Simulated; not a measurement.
# Pt2F4, r2SCAN +U with spin-orbit coupling: a self-consistent calculation at fixed positions

Program: an electronic-structure code (development build), plane waves with its own PAW datasets. The cell is a known structure type with other elements put in, at an estimated volume. It was generated, and needn't be a real material.

## Input

Lengths are in Å, energies in eV and positions fractional. Keys for the starting density, mixing and convergence are left out.

```yaml
crystal:
  lattice:
    - [5.055038, 0.0, 0.0]
    - [0.0, 5.055038, 0.0]
    - [0.0, 0.0, 3.456724]
  atoms:
    - { symbol: Pt, position: [0.0, 0.0, 0.0] }
    - { symbol: Pt, position: [0.5, 0.5, 0.5] }
    - { symbol: F, position: [0.31, 0.31, 0.0] }
    - { symbol: F, position: [0.19, 0.81, 0.5] }
    - { symbol: F, position: [0.69, 0.69, 0.0] }
    - { symbol: F, position: [0.81, 0.19, 0.5] }
kpoints:
  mp_grid: { grid: [4, 4, 5], shift: [0.5, 0.5, 0.0] }
magnetization:
  noncollinear: true
  spin_orbit: true
scf:
  occupations: { method: fermi_dirac, width: 0.0832 }
hamiltonian:
  pseudopotentials: { kind: paw_fr }
  xc: r2scan
  hubbard:
    projectors: all-electron-ortho-atomic
    sites: [{ species: Pt, l: d, u: 3.69, j: 0.87 }]
basis:
  ecutwfc: 500
```

## Result

- Free energy: -28252.8687 eV per cell, -4708.8115 eV per atom (its zero depends on the PAW datasets)
- Energy extrapolated to zero smearing: -28252.8498 eV per cell
- Valence electrons: 64
- k-points at the start of the run: 9
- Spin: spinor wavefunctions, with every site's spin moment under 0.01 μB

Electrons near each atom are the smooth valence density's integral over a sphere (radii in Å: Pt 1.40, F 0.96). The spheres may overlap, only waves up to 11 Å⁻¹ are summed, and the values aren't ionic charges.

| Atom | Electrons |
|---|---|
| Pt 1 | 16.59 |
| Pt 2 | 16.59 |
| F 3 | 6.69 |
| F 4 | 6.69 |
| F 5 | 6.69 |
| F 6 | 6.69 |

Eigenvalues of the Hubbard occupation matrices (spin and orbital together):

- Pt 1 5d: 0.35 0.35 0.88 0.88 0.99 0.99 0.99 0.99 1.00 1.00
- Pt 2 5d: 0.35 0.35 0.88 0.88 0.99 0.99 0.99 0.99 1.00 1.00

Long-wave Fourier components of the smooth valence density, as its integral over the cell times exp(-iG·r), in electrons:

| h k l | d, Å | Re | Im |
|---|---|---|---|
| 1 1 0 | 3.575 | 27.7 | 0.00 |
| 1 -1 0 | 3.575 | 27.7 | 0.00 |
| 0 1 1 | 2.853 | 12.9 | 0.00 |
| 0 1 -1 | 2.853 | 12.9 | 0.00 |
| 1 0 1 | 2.853 | 12.9 | 0.00 |
| 1 0 -1 | 2.853 | 12.9 | 0.00 |
| 0 2 0 | 2.527 | 3.90 | 0.00 |
| 2 0 0 | 2.527 | 3.90 | 0.00 |
| 1 1 1 | 2.485 | -16.6 | 0.00 |
| 1 1 -1 | 2.485 | -16.6 | 0.00 |
| 1 -1 1 | 2.485 | 16.6 | 0.00 |
| 1 -1 -1 | 2.485 | 16.6 | 0.00 |
| 1 2 0 | 2.261 | 11.4 | 0.00 |
| 1 -2 0 | 2.261 | -11.4 | 0.00 |

A later search on this cell and these settings reached a state 461 meV per atom lower, so the state above isn't the ground state.
